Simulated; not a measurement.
# TbB6, PBE +U: a self-consistent calculation at fixed positions

Program: an electronic-structure code (development build), plane waves with its own PAW datasets. The cell is a known structure type with other elements put in, then strained and with its atoms displaced. It was generated, and needn't be a real material.

## Input

Lengths are in Å, energies in eV and positions fractional. Keys for the starting density, mixing and convergence are left out.

```yaml
crystal:
  lattice:
    - [4.195196, 0.042678, -0.077322]
    - [0.042678, 4.144685, 0.010079]
    - [-0.077322, 0.010079, 4.047453]
  atoms:
    - { symbol: Tb, position: [0.010999, 0.009744, 0.998546], spin: 6.0 }
    - { symbol: B, position: [0.207221, 0.478792, 0.520855] }
    - { symbol: B, position: [0.516585, 0.190514, 0.502198] }
    - { symbol: B, position: [0.819485, 0.437225, 0.465285] }
    - { symbol: B, position: [0.489057, 0.765997, 0.542807] }
    - { symbol: B, position: [0.49961, 0.530796, 0.194201] }
    - { symbol: B, position: [0.464421, 0.526254, 0.824662] }
kpoints:
  mp_grid: { grid: [4, 4, 5], shift: [0.0, 0.0, 0.0] }
magnetization:
  spin_polarized: true
scf:
  occupations: { method: gaussian, width: 0.2031 }
hamiltonian:
  pseudopotentials: { kind: paw }
  xc: pbe
  hubbard:
    projectors: all-electron-ortho-atomic
    sites: [{ species: Tb, l: f, u_eff: 3.74 }]
basis:
  ecutwfc: 420
```

## Result

- Free energy: -10880.0786 eV per cell, -1554.2969 eV per atom (its zero depends on the PAW datasets)
- Energy extrapolated to zero smearing: -10880.0603 eV per cell
- Valence electrons: 37
- k-points at the start of the run: 42
- Spin: collinear
- Total spin moment of the cell: about 5.8 μB

Electrons near each atom are the smooth valence density's integral over a sphere (radii in Å: Tb 1.40, B 1.15). The spheres may overlap, only waves up to 11 Å⁻¹ are summed, and the values aren't ionic charges. The spin moments are the program's own, from other spheres that don't overlap.

| Atom | Electrons | Spin moment, μB |
|---|---|---|
| Tb 1 | 16.63 | 5.80 |
| B 2 | 3.72 | 0.00 |
| B 3 | 3.40 | 0.00 |
| B 4 | 3.42 | 0.00 |
| B 5 | 3.70 | 0.00 |
| B 6 | 3.67 | 0.00 |
| B 7 | 3.88 | 0.00 |

Eigenvalues of the Hubbard occupation matrices (spin up; spin down):

- Tb 1 4f: 1.00 1.00 1.00 1.00 1.00 1.00 1.00; 0.01 0.01 0.01 0.01 0.02 0.18 1.00

Long-wave Fourier components of the smooth valence density, as the integral over the cell of the density times exp(-iG·r), in electrons:

| h k l | d, Å | Re | Im |
|---|---|---|---|
| 1 0 0 | 4.192 | 7.33 | -1.51 |
| 0 1 0 | 4.144 | 7.05 | -1.05 |
| 0 0 1 | 4.045 | 7.63 | 0.45 |
| 1 1 0 | 2.978 | 13.1 | -1.90 |
| 1 0 -1 | 2.967 | 11.3 | -0.57 |
| 1 -1 0 | 2.917 | 11.8 | 1.42 |
| 0 1 1 | 2.903 | 11.6 | 0.48 |
| 0 1 -1 | 2.887 | 12.3 | -0.13 |
| 1 0 1 | 2.858 | 12.3 | -1.14 |
| 1 1 -1 | 2.425 | 11.3 | -1.23 |
| 1 -1 -1 | 2.401 | 12.4 | -0.36 |
| 1 1 1 | 2.373 | 10.4 | -1.18 |
| 1 -1 1 | 2.333 | 10.5 | -0.17 |
| 2 0 0 | 2.096 | 9.63 | -0.66 |

This state isn't known to be the ground state. An open f shell has many self-consistent states, and a run often ends in a higher one.
